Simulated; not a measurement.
# Si4Ir4Ca3, r2SCAN +U: a self-consistent calculation at fixed positions

Program: an electronic-structure code (development build), plane waves with its own PAW datasets. The cell is a crystal's, with a point defect. It was generated, and needn't be a real material.

## Input

Lengths are in Å, energies in eV and positions fractional. Keys for the starting density, mixing and convergence are left out.

```yaml
crystal:
  lattice:
    - [-3.461825, 3.69198, 3.616677]
    - [3.623905, -3.614483, 3.70126]
    - [3.618735, 3.771393, -3.539181]
  atoms:
    - { symbol: Si, position: [0.629192, 0.628566, 0.629158] }
    - { symbol: Si, position: [0.364527, 0.00172, 0.005152] }
    - { symbol: Si, position: [0.00139, 0.003387, 0.377565] }
    - { symbol: Si, position: [0.006071, 0.371272, 0.995091] }
    - { symbol: Ir, position: [0.289116, 0.275921, 0.278888] }
    - { symbol: Ir, position: [0.722648, 0.999075, 0.995779] }
    - { symbol: Ir, position: [0.00299, 0.006418, 0.729946] }
    - { symbol: Ca, position: [0.002476, 0.729527, 0.993467] }
    - { symbol: Ca, position: [0.001617, 0.498651, 0.493968] }
    - { symbol: Ir, position: [0.497254, 0.997361, 0.503723] }
    - { symbol: Ca, position: [0.508122, 0.509869, 0.00778] }
kpoints:
  mp_grid: { grid: [4, 4, 4], shift: [0.0, 0.5, 0.0] }
magnetization:
  spin_polarized: false
scf:
  occupations: { method: fermi_dirac, width: 0.0867 }
  lower_state_search: "off"
hamiltonian:
  pseudopotentials: { kind: paw }
  xc: r2scan
  hubbard:
    projectors: all-electron-ortho-atomic
    sites: [{ species: Ir, l: d, u_eff: 2.64 }]
basis:
  ecutwfc: 500
```

## Result

- Free energy: -55808.1355 eV per cell, -5073.4669 eV per atom (its zero depends on the PAW datasets)
- Energy extrapolated to zero smearing: -55808.0744 eV per cell
- Valence electrons: 114
- k-points at the start of the run: 32
- Spin: not polarised

Electrons near each atom are the smooth valence density's integral over a sphere (radii in Å: Si 1.40, Ir 1.40, Ca 1.40). The spheres may overlap, only waves up to 11 Å⁻¹ are summed, and the values aren't ionic charges.

| Atom | Electrons |
|---|---|
| Si 1 | 3.80 |
| Si 2 | 4.04 |
| Si 3 | 3.81 |
| Si 4 | 3.84 |
| Ir 5 | 16.45 |
| Ir 6 | 16.38 |
| Ir 7 | 16.48 |
| Ca 8 | 9.43 |
| Ca 9 | 8.51 |
| Ir 10 | 15.64 |
| Ca 11 | 8.52 |

Eigenvalues of the Hubbard occupation matrices (for one spin):

- Ir 5 5d: 0.80 0.82 0.83 0.87 0.88
- Ir 6 5d: 0.77 0.81 0.84 0.86 0.88
- Ir 7 5d: 0.79 0.81 0.84 0.85 0.88
- Ir 10 5d: 0.64 0.83 0.84 0.92 0.95

Long-wave Fourier components of the smooth valence density, as its integral over the cell times exp(-iG·r), in electrons:

| h k l | d, Å | Re | Im |
|---|---|---|---|
| 0 0 1 | 5.304 | 5.23 | 0.51 |
| 1 0 0 | 5.272 | 3.81 | -0.32 |
| 0 1 0 | 5.258 | 25.2 | -5.99 |
| 0 1 -1 | 5.170 | 12.5 | -6.64 |
| 1 -1 0 | 5.086 | 12.2 | 5.37 |
| 1 0 -1 | 5.033 | 18.0 | -0.75 |
| 1 -1 1 | 3.729 | 12.5 | 5.17 |
| 1 1 -1 | 3.656 | 12.7 | -4.84 |
| 1 -1 -1 | 3.616 | 14.7 | 5.38 |
| 1 0 1 | 3.108 | -8.37 | 22.5 |
| 1 1 0 | 3.077 | -12.5 | 15.6 |
| 0 1 1 | 3.071 | -12.1 | 18.0 |
| 0 1 -2 | 3.019 | -3.46 | 16.5 |
| 0 2 -1 | 2.993 | -9.45 | -19.1 |

This state isn't known to be the ground state.
